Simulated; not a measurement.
# Zr2Cr4, PBEsol: a self-consistent calculation at fixed positions

Program: an electronic-structure code (development build), plane waves with its own PAW datasets. The cell is a known structure type with other elements put in, at an estimated volume. It was generated, and needn't be a real material.

## Input

Lengths are in Å, energies in eV and positions fractional. Keys for the starting density, mixing and convergence are left out.

```yaml
crystal:
  lattice:
    - [0.0, 3.584185, 3.584185]
    - [3.584185, 0.0, 3.584185]
    - [3.584185, 3.584185, 0.0]
  atoms:
    - { symbol: Zr, position: [0.0, 0.0, 0.0] }
    - { symbol: Zr, position: [0.25, 0.25, 0.25] }
    - { symbol: Cr, position: [0.625, 0.625, 0.625] }
    - { symbol: Cr, position: [0.125, 0.625, 0.625] }
    - { symbol: Cr, position: [0.625, 0.625, 0.125] }
    - { symbol: Cr, position: [0.625, 0.125, 0.625] }
kpoints:
  mp_grid: { grid: [4, 4, 4], shift: [0.0, 0.0, 0.0] }
magnetization:
  spin_polarized: false
scf:
  occupations: { method: methfessel_paxton, width: 0.2524 }
  lower_state_search: "off"
hamiltonian:
  pseudopotentials: { kind: paw }
  xc: pbesol
basis:
  ecutwfc: 420
```

## Result

- Free energy: -21654.1949 eV per cell, -3609.0325 eV per atom (its zero depends on the PAW datasets)
- Energy extrapolated to zero smearing: -21654.2113 eV per cell
- Valence electrons: 80
- k-points at the start of the run: 8
- Spin: not polarised

Electrons near each atom are the smooth valence density's integral over a sphere (radii in Å: Zr 1.40, Cr 1.40). The spheres may overlap, only waves up to 11 Å⁻¹ are summed, and the values aren't ionic charges.

| Atom | Electrons |
|---|---|
| Zr 1 | 10.14 |
| Zr 2 | 10.14 |
| Cr 3 | 13.70 |
| Cr 4 | 13.70 |
| Cr 5 | 13.70 |
| Cr 6 | 13.70 |

Long-wave Fourier components of the smooth valence density, as its integral over the cell times exp(-iG·r), in electrons:

| h k l | d, Å | Re | Im |
|---|---|---|---|
| 0 1 0 | 4.139 | -7.76 | 7.76 |
| 1 0 0 | 4.139 | -7.76 | 7.76 |
| 0 0 1 | 4.139 | -7.76 | 7.76 |
| 1 1 1 | 4.139 | -7.76 | -7.76 |
| 1 -1 0 | 2.534 | 9.43 | 0.00 |
| 0 1 -1 | 2.534 | 9.43 | 0.00 |
| 1 0 -1 | 2.534 | 9.43 | 0.00 |
| 1 2 1 | 2.534 | 9.43 | 0.00 |
| 2 1 1 | 2.534 | 9.43 | 0.00 |
| 1 1 2 | 2.534 | 9.43 | 0.00 |
| 0 2 1 | 2.161 | 13.7 | 13.7 |
| 1 1 -1 | 2.161 | 13.7 | -13.7 |
| 1 2 0 | 2.161 | 13.7 | 13.7 |
| 1 -1 1 | 2.161 | 13.7 | -13.7 |

This state isn't known to be the ground state.
